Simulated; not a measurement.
# BaCu3, a composed functional: a self-consistent calculation at fixed positions

Program: an electronic-structure code (development build), plane waves with its own PAW datasets. The cell is a known structure type with other elements put in, at an estimated volume. It was generated, and needn't be a real material.

## Input

Lengths are in Å, energies in eV and positions fractional. Keys for the starting density, mixing and convergence are left out.

```yaml
crystal:
  lattice:
    - [4.14421, 0.0, 0.0]
    - [0.0, 4.14421, 0.0]
    - [0.0, 0.0, 4.14421]
  atoms:
    - { symbol: Ba, position: [0.0, 0.0, 0.0] }
    - { symbol: Cu, position: [0.0, 0.5, 0.5] }
    - { symbol: Cu, position: [0.5, 0.0, 0.5] }
    - { symbol: Cu, position: [0.5, 0.5, 0.0] }
kpoints:
  mp_grid: { grid: [3, 3, 3], shift: [0, 0, 0] }
magnetization:
  spin_polarized: false
scf:
  occupations: { method: fermi_dirac, width: 0.1353 }
hamiltonian:
  pseudopotentials: { kind: paw }
  xc:
    exchange: hjs_pbesol
    correlation: pbesol
    exx: { coeff: 0.286, omega: 0.22 }
basis:
  ecutwfc: 420
```

## Result

The hybrid ran on the mesh above. Its free energy and density were then corrected to a 4×4×4 mesh, by adding the change that a PBEsol run showed between the two meshes.

- Free energy: -25690.8465 eV per cell, -6422.7116 eV per atom (its zero depends on the PAW datasets)
- Valence electrons: 67
- k-points at the start of the run: 4
- Spin: not polarised

Electrons near each atom are the smooth valence density's integral over a sphere (radii in Å: Ba 1.40, Cu 1.40). The spheres may overlap, only waves up to 11 Å⁻¹ are summed, and the values aren't ionic charges.

| Atom | Electrons |
|---|---|
| Ba 1 | 7.63 |
| Cu 2 | 18.44 |
| Cu 3 | 18.44 |
| Cu 4 | 18.44 |

Long-wave Fourier components of the smooth valence density, as its integral over the cell times exp(-iG·r), in electrons:

| h k l | d, Å | Re | Im |
|---|---|---|---|
| 0 0 1 | 4.144 | -11.0 | 0.00 |
| 0 1 0 | 4.144 | -11.0 | 0.00 |
| 1 0 0 | 4.144 | -11.0 | 0.00 |
| 0 1 1 | 2.930 | -11.2 | 0.00 |
| 0 1 -1 | 2.930 | -11.2 | 0.00 |
| 1 0 1 | 2.930 | -11.2 | 0.00 |
| 1 0 -1 | 2.930 | -11.2 | 0.00 |
| 1 1 0 | 2.930 | -11.2 | 0.00 |
| 1 -1 0 | 2.930 | -11.2 | 0.00 |
| 1 1 1 | 2.393 | 40.9 | 0.00 |
| 1 1 -1 | 2.393 | 40.9 | 0.00 |
| 1 -1 1 | 2.393 | 40.9 | 0.00 |
| 1 -1 -1 | 2.393 | 40.9 | 0.00 |
| 0 0 2 | 2.072 | 36.3 | 0.00 |

This state isn't known to be the ground state.
